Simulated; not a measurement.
# Ga2Se4Cd, a composed functional: a self-consistent calculation at fixed positions

Program: an electronic-structure code (development build), plane waves with its own PAW datasets. The cell matches entry 1526197 of the Crystallography Open Database, at 1.001 times its volume per atom.

## Input

Lengths are in Å, energies in eV and positions fractional. Keys for the starting density, mixing and convergence are left out.

```yaml
crystal:
  lattice:
    - [0.0, 5.318109, 0.0]
    - [5.318109, 0.0, 0.0]
    - [2.659055, 2.659055, -5.144263]
  atoms:
    - { symbol: Ga, position: [0.75, 0.25, 0.5] }
    - { symbol: Se, position: [0.3738, 0.4384, 0.7104] }
    - { symbol: Se, position: [0.5616, 0.0842, 0.2896] }
    - { symbol: Se, position: [0.9158, 0.8512, 0.7104] }
    - { symbol: Se, position: [0.1488, 0.6262, 0.2896] }
    - { symbol: Ga, position: [0.5, 0.5, 0.0] }
    - { symbol: Cd, position: [0.0, 0.0, 0.0] }
kpoints:
  mp_grid: { grid: [4, 4, 4], shift: [0.0, 0.0, 0.0] }
magnetization:
  spin_polarized: false
scf:
  occupations: { method: fermi_dirac }
  lower_state_search: "off"
hamiltonian:
  pseudopotentials: { kind: paw }
  xc: { exchange: b88, correlation: none }
basis:
  ecutwfc: 420
```

## Result

- Free energy: -37447.0135 eV per cell, -5349.5734 eV per atom (its zero depends on the PAW datasets)
- Energy extrapolated to zero smearing: -37447.0134 eV per cell
- Valence electrons: 110
- k-points at the start of the run: 14
- Spin: not polarised

Electrons near each atom are the smooth valence density's integral over a sphere (radii in Å: Ga 1.40, Se 1.40, Cd 1.40). The spheres may overlap, only waves up to 11 Å⁻¹ are summed, and the values aren't ionic charges.

| Atom | Electrons |
|---|---|
| Ga 1 | 12.37 |
| Se 2 | 15.30 |
| Se 3 | 15.30 |
| Se 4 | 15.30 |
| Se 5 | 15.30 |
| Ga 6 | 12.49 |
| Cd 7 | 19.09 |

Long-wave Fourier components of the smooth valence density, as its integral over the cell times exp(-iG·r), in electrons:

| h k l | d, Å | Re | Im |
|---|---|---|---|
| 0 0 1 | 5.144 | 3.53 | 0.00 |
| 0 1 0 | 4.724 | 3.50 | -2.32 |
| 0 1 1 | 4.724 | 3.50 | 2.32 |
| 1 0 0 | 4.724 | 3.50 | 2.32 |
| 1 0 1 | 4.724 | 3.50 | -2.32 |
| 1 -1 0 | 3.760 | 13.5 | 0.00 |
| 1 1 1 | 3.760 | 13.5 | 0.00 |
| 1 1 0 | 3.036 | 32.2 | 40.9 |
| 1 1 2 | 3.036 | 32.2 | -40.9 |
| 1 -1 1 | 3.036 | 32.2 | 40.9 |
| 1 -1 -1 | 3.036 | 32.2 | -40.9 |
| 0 1 2 | 2.882 | 6.95 | -12.2 |
| 0 1 -1 | 2.882 | 6.95 | 12.2 |
| 1 0 2 | 2.882 | 6.95 | 12.2 |

This state isn't known to be the ground state.
